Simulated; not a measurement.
# Cu4Sc4O8, PBE: a self-consistent calculation at fixed positions

Program: an electronic-structure code (development build), plane waves with its own PAW datasets. The cell matches entry 4000156 of the Crystallography Open Database, at 1.023 times its volume per atom.

## Input

Lengths are in Å, energies in eV and positions fractional. Keys for the starting density, mixing and convergence are left out.

```yaml
crystal:
  lattice:
    - [3.23871504, 0.0, 0.0]
    - [-1.61935752, 2.80481427, 0.0]
    - [0.0, 0.0, 22.94222476]
  atoms:
    - { symbol: Cu, position: [0.3333, 0.6667, 0.125] }
    - { symbol: Cu, position: [0.3333, 0.6667, 0.625] }
    - { symbol: Cu, position: [0.6666, 0.3333, 0.375] }
    - { symbol: Cu, position: [0.6666, 0.3333, 0.875] }
    - { symbol: Sc, position: [0.0, 0.0, 0.25] }
    - { symbol: Sc, position: [0.0, 0.0, 0.75] }
    - { symbol: Sc, position: [0.0, 0.0, 0.0] }
    - { symbol: Sc, position: [0.0, 0.0, 0.5] }
    - { symbol: O, position: [0.3333, 0.6667, 0.04464] }
    - { symbol: O, position: [0.3333, 0.6667, 0.54464] }
    - { symbol: O, position: [0.6666, 0.3333, 0.29464] }
    - { symbol: O, position: [0.6666, 0.3333, 0.79464] }
    - { symbol: O, position: [0.3333, 0.6667, 0.20536] }
    - { symbol: O, position: [0.3333, 0.6667, 0.70536] }
    - { symbol: O, position: [0.6667, 0.3334, 0.45536] }
    - { symbol: O, position: [0.6667, 0.3334, 0.95536] }
kpoints:
  mp_grid: { grid: [6, 6, 1], shift: [0.0, 0.0, 0.0] }
magnetization:
  spin_polarized: true
scf:
  occupations: { method: fermi_dirac }
hamiltonian:
  pseudopotentials: { kind: paw }
  xc: pbe
basis:
  ecutwfc: 420
```

## Result

- Free energy: -39601.5426 eV per cell, -2475.0964 eV per atom (its zero depends on the PAW datasets)
- Energy extrapolated to zero smearing: -39601.5426 eV per cell
- Valence electrons: 168
- k-points at the start of the run: 20
- Spin: collinear, with every site's spin moment under 0.01 μB

Electrons near each atom are the smooth valence density's integral over a sphere (radii in Å: Cu 1.40, Sc 1.40, O 0.95). The spheres may overlap, only waves up to 11 Å⁻¹ are summed, and the values aren't ionic charges.

| Atom | Electrons |
|---|---|
| Cu 1 | 18.93 |
| Cu 2 | 18.93 |
| Cu 3 | 18.93 |
| Cu 4 | 18.93 |
| Sc 5 | 9.91 |
| Sc 6 | 9.91 |
| Sc 7 | 9.91 |
| Sc 8 | 9.91 |
| O 9 | 5.76 |
| O 10 | 5.76 |
| O 11 | 5.76 |
| O 12 | 5.76 |
| O 13 | 5.76 |
| O 14 | 5.76 |
| O 15 | 5.76 |
| O 16 | 5.76 |

Long-wave Fourier components of the smooth valence density, as its integral over the cell times exp(-iG·r), in electrons:

| h k l | d, Å | Re | Im |
|---|---|---|---|
| 0 0 4 | 5.736 | -14.1 | 0.00 |
| 0 0 8 | 2.868 | 59.8 | 0.00 |
| 0 1 0 | 2.805 | -21.7 | 0.00 |
| 1 0 0 | 2.805 | -21.7 | -0.01 |
| 1 -1 0 | 2.805 | -21.7 | -0.01 |
| 0 1 2 | 2.725 | 63.5 | 0.00 |
| 0 1 -2 | 2.725 | -63.5 | 0.00 |
| 1 0 2 | 2.724 | -63.5 | -0.02 |
| 1 0 -2 | 2.724 | 63.5 | 0.02 |
| 1 -1 2 | 2.724 | 63.5 | 0.02 |
| 1 -1 -2 | 2.724 | -63.5 | -0.02 |
| 0 1 4 | 2.520 | 41.2 | 0.00 |
| 0 1 -4 | 2.520 | 41.2 | 0.00 |
| 1 0 4 | 2.520 | 41.2 | 0.01 |

This state isn't known to be the ground state.
